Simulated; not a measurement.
# SnNiTh, r2SCAN0: a self-consistent calculation at fixed positions

Program: an electronic-structure code (development build), plane waves with its own PAW datasets. The cell is strained, with displaced atoms. It was generated, and needn't be a real material.

## Input

Lengths are in Å, energies in eV and positions fractional. Keys for the starting density, mixing and convergence are left out.

```yaml
crystal:
  lattice:
    - [-0.02981, 3.341381, 3.364179]
    - [3.335928, 0.041559, 3.292809]
    - [3.400072, 3.334155, -0.022584]
  atoms:
    - { symbol: Sn, position: [0.003648, 0.975308, 0.976883] }
    - { symbol: Ni, position: [0.226699, 0.248664, 0.2418], spin: 2.0 }
    - { symbol: Th, position: [0.494858, 0.505651, 0.511868] }
kpoints:
  mp_grid: { grid: [3, 3, 3], shift: [0, 0, 0] }
magnetization:
  spin_polarized: true
scf:
  occupations: { method: fermi_dirac, width: 0.0829 }
hamiltonian:
  pseudopotentials: { kind: paw }
  xc: r2scan0
basis:
  ecutwfc: 500
```

## Result

The hybrid ran on the mesh above. Its free energy and density were then corrected to a 5×5×5 mesh, by adding the change that an r2SCAN run showed between the two meshes.

- Free energy: -25124.0955 eV per cell, -8374.6985 eV per atom (its zero depends on the PAW datasets)
- Valence electrons: 44
- k-points at the start of the run: 14
- Spin: collinear, with every site's spin moment under 0.01 μB

Electrons near each atom are the smooth valence density's integral over a sphere (radii in Å: Sn 1.40, Ni 1.38, Th 1.40). The spheres may overlap, only waves up to 11 Å⁻¹ are summed, and the values aren't ionic charges.

| Atom | Electrons |
|---|---|
| Sn 1 | 12.35 |
| Ni 2 | 17.76 |
| Th 3 | 8.42 |

Long-wave Fourier components of the smooth valence density, as its integral over the cell times exp(-iG·r), in electrons:

| h k l | d, Å | Re | Im |
|---|---|---|---|
| 1 0 0 | 3.905 | 6.40 | -15.5 |
| 0 0 1 | 3.893 | 4.90 | -13.4 |
| 1 1 1 | 3.860 | 0.67 | 18.1 |
| 0 1 0 | 3.796 | 4.24 | -13.4 |
| 0 1 1 | 3.382 | -1.21 | 1.28 |
| 1 1 0 | 3.338 | -0.81 | -1.06 |
| 1 0 1 | 3.317 | -0.77 | -1.92 |
| 1 0 -1 | 2.410 | 20.5 | 0.29 |
| 1 1 2 | 2.381 | 19.5 | 5.37 |
| 2 1 1 | 2.371 | 19.4 | 5.64 |
| 1 -1 0 | 2.356 | 20.0 | 0.65 |
| 1 2 1 | 2.343 | 19.2 | 4.95 |
| 0 1 -1 | 2.336 | 20.0 | -0.37 |
| 0 1 2 | 2.052 | 2.48 | 13.1 |

This state isn't known to be the ground state.
